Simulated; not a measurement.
# Lu2I2Br2Rb2O2Fe, PBE +U: a self-consistent calculation at fixed positions

Program: an electronic-structure code (development build), plane waves with its own PAW datasets. The cell is a stack of two films. It was generated, and needn't be a real material.

## Input

Lengths are in Å, energies in eV and positions fractional. Keys for the starting density, mixing and convergence are left out.

```yaml
crystal:
  lattice:
    - [4.416594, -0.046645, -4.9e-05]
    - [-0.046645, 4.261573, -0.058024]
    - [-0.000201, -0.239273, 17.614088]
  atoms:
    - { symbol: Lu, position: [0.947133, 0.985893, 0.224767] }
    - { symbol: Lu, position: [0.457208, 0.527572, 0.367836] }
    - { symbol: I, position: [0.426523, 0.515647, 0.10978] }
    - { symbol: I, position: [0.974457, 0.0302, 0.480439] }
    - { symbol: Br, position: [0.961699, 0.518611, 0.289035] }
    - { symbol: Br, position: [0.458222, 0.054296, 0.287283] }
    - { symbol: Rb, position: [0.57516, 0.535088, 0.779553] }
    - { symbol: Rb, position: [0.046001, 0.036635, 0.925631] }
    - { symbol: O, position: [0.58194, 0.565537, 0.947531] }
    - { symbol: O, position: [0.100893, 0.069068, 0.764397] }
    - { symbol: Fe, position: [0.105032, 0.053282, 0.669632] }
kpoints:
  mp_grid: { grid: [4, 4, 1], shift: [0.0, 0.0, 0.5] }
magnetization:
  spin_polarized: true
scf:
  occupations: { method: cold, width: 0.016 }
hamiltonian:
  pseudopotentials: { kind: paw }
  xc: pbe
  hubbard:
    projectors: all-electron-ortho-atomic
    sites: [{ species: Fe, l: d, u_eff: 1.81 }]
basis:
  ecutwfc: 420
```

## Result

- Free energy: -62204.2200 eV per cell, -5654.9291 eV per atom (its zero depends on the PAW datasets)
- Energy extrapolated to zero smearing: -62204.2200 eV per cell
- Valence electrons: 144
- k-points at the start of the run: 10
- Spin: collinear
- Total spin moment of the cell: about 3.0 μB

Electrons near each atom are the smooth valence density's integral over a sphere (radii in Å: Lu 1.40, I 1.40, Br 1.40, Rb 1.40, O 0.95, Fe 1.40). The spheres may overlap, only waves up to 11 Å⁻¹ are summed, and the values aren't ionic charges. The spin moments are the program's own, from other spheres that don't overlap.

| Atom | Electrons | Spin moment, μB |
|---|---|---|
| Lu 1 | 23.41 | 0.03 |
| Lu 2 | 23.15 | 0.11 |
| I 3 | 15.01 | -0.03 |
| I 4 | 15.04 | -0.01 |
| Br 5 | 6.69 | 0.01 |
| Br 6 | 6.65 | 0.01 |
| Rb 7 | 7.47 | -0.01 |
| Rb 8 | 7.46 | 0.00 |
| O 9 | 5.34 | -0.79 |
| O 10 | 5.66 | 0.13 |
| Fe 11 | 15.78 | 2.49 |

Eigenvalues of the Hubbard occupation matrices (spin up; spin down):

- Fe 11 3d: 0.86 0.99 0.99 1.00 1.00; 0.01 0.14 0.15 0.40 0.98

Long-wave Fourier components of the smooth valence density, as its integral over the cell times exp(-iG·r), in electrons:

| h k l | d, Å | Re | Im |
|---|---|---|---|
| 0 0 1 | 17.609 | -11.6 | -34.1 |
| 0 0 2 | 8.805 | -29.2 | 11.4 |
| 0 0 3 | 5.870 | 7.77 | -3.91 |
| 1 0 0 | 4.416 | 11.4 | -10.3 |
| 0 0 4 | 4.402 | 4.52 | 19.4 |
| 1 0 -1 | 4.284 | -17.0 | -7.33 |
| 1 0 1 | 4.283 | -3.92 | 13.9 |
| 0 1 0 | 4.260 | 12.2 | -1.35 |
| 0 1 -1 | 4.166 | -20.3 | -8.18 |
| 0 1 1 | 4.115 | -3.18 | 17.0 |
| 1 0 -2 | 3.948 | -5.54 | 20.1 |
| 1 0 2 | 3.946 | -17.5 | -17.3 |
| 0 1 -2 | 3.876 | -9.37 | 21.2 |
| 0 1 2 | 3.794 | -18.3 | -19.1 |

This state isn't known to be the ground state.
